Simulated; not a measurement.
# LiSi3Pd, a composed functional: a self-consistent calculation at fixed positions

Program: an electronic-structure code (development build), plane waves with its own PAW datasets. The cell is strained, with displaced atoms. It was generated, and needn't be a real material.

## Input

Lengths are in Å, energies in eV and positions fractional. Keys for the starting density, mixing and convergence are left out.

```yaml
crystal:
  lattice:
    - [-0.084079, 4.03599, 0.037612]
    - [4.022507, -0.084079, 0.082606]
    - [1.864202, 1.928142, -5.339101]
  atoms:
    - { symbol: Li, position: [0.650823, 0.58728, 0.735251] }
    - { symbol: Si, position: [0.735696, 0.196795, 0.518859] }
    - { symbol: Si, position: [0.235297, 0.727641, 0.510412] }
    - { symbol: Pd, position: [0.998721, 0.013832, 0.994944] }
    - { symbol: Si, position: [0.439997, 0.364247, 0.203999] }
kpoints:
  mp_grid: { grid: [5, 5, 4], shift: [0.0, 0.5, 0.5] }
magnetization:
  spin_polarized: false
scf:
  occupations: { method: fermi_dirac }
  lower_state_search: "off"
hamiltonian:
  pseudopotentials: { kind: paw }
  xc:
    exchange: { pbe: { weight: 1.0, kappa: 0.633, mu: 0.2323 } }
    correlation: pbe
basis:
  ecutwfc: 420
```

## Result

- Free energy: -9089.2390 eV per cell, -1817.8478 eV per atom (its zero depends on the PAW datasets)
- Energy extrapolated to zero smearing: -9089.1965 eV per cell
- Valence electrons: 33
- k-points at the start of the run: 50
- Spin: not polarised

Electrons near each atom are the smooth valence density's integral over a sphere (radii in Å: Li 1.40, Si 1.40, Pd 1.40). The spheres may overlap, only waves up to 11 Å⁻¹ are summed, and the values aren't ionic charges.

| Atom | Electrons |
|---|---|
| Li 1 | 3.38 |
| Si 2 | 3.16 |
| Si 3 | 3.14 |
| Pd 4 | 16.95 |
| Si 5 | 3.14 |

Long-wave Fourier components of the smooth valence density, as its integral over the cell times exp(-iG·r), in electrons:

| h k l | d, Å | Re | Im |
|---|---|---|---|
| 0 0 1 | 5.395 | 10.8 | 0.93 |
| 0 1 0 | 3.816 | 10.9 | -1.32 |
| 1 0 0 | 3.802 | 10.7 | 1.26 |
| 1 0 1 | 3.754 | 10.7 | 0.48 |
| 0 1 1 | 3.716 | 10.7 | -2.02 |
| 1 -1 0 | 2.908 | 12.0 | 0.20 |
| 1 1 1 | 2.788 | 12.0 | -0.66 |
| 0 1 -1 | 2.735 | 12.0 | -0.57 |
| 1 0 -1 | 2.711 | 12.3 | -0.12 |
| 0 0 2 | 2.698 | 9.75 | -0.29 |
| 1 0 2 | 2.659 | 12.2 | 0.05 |
| 0 1 2 | 2.627 | 12.2 | -0.24 |
| 1 -1 1 | 2.577 | 11.6 | 2.13 |
| 1 -1 -1 | 2.544 | 10.7 | -0.48 |

This state isn't known to be the ground state.
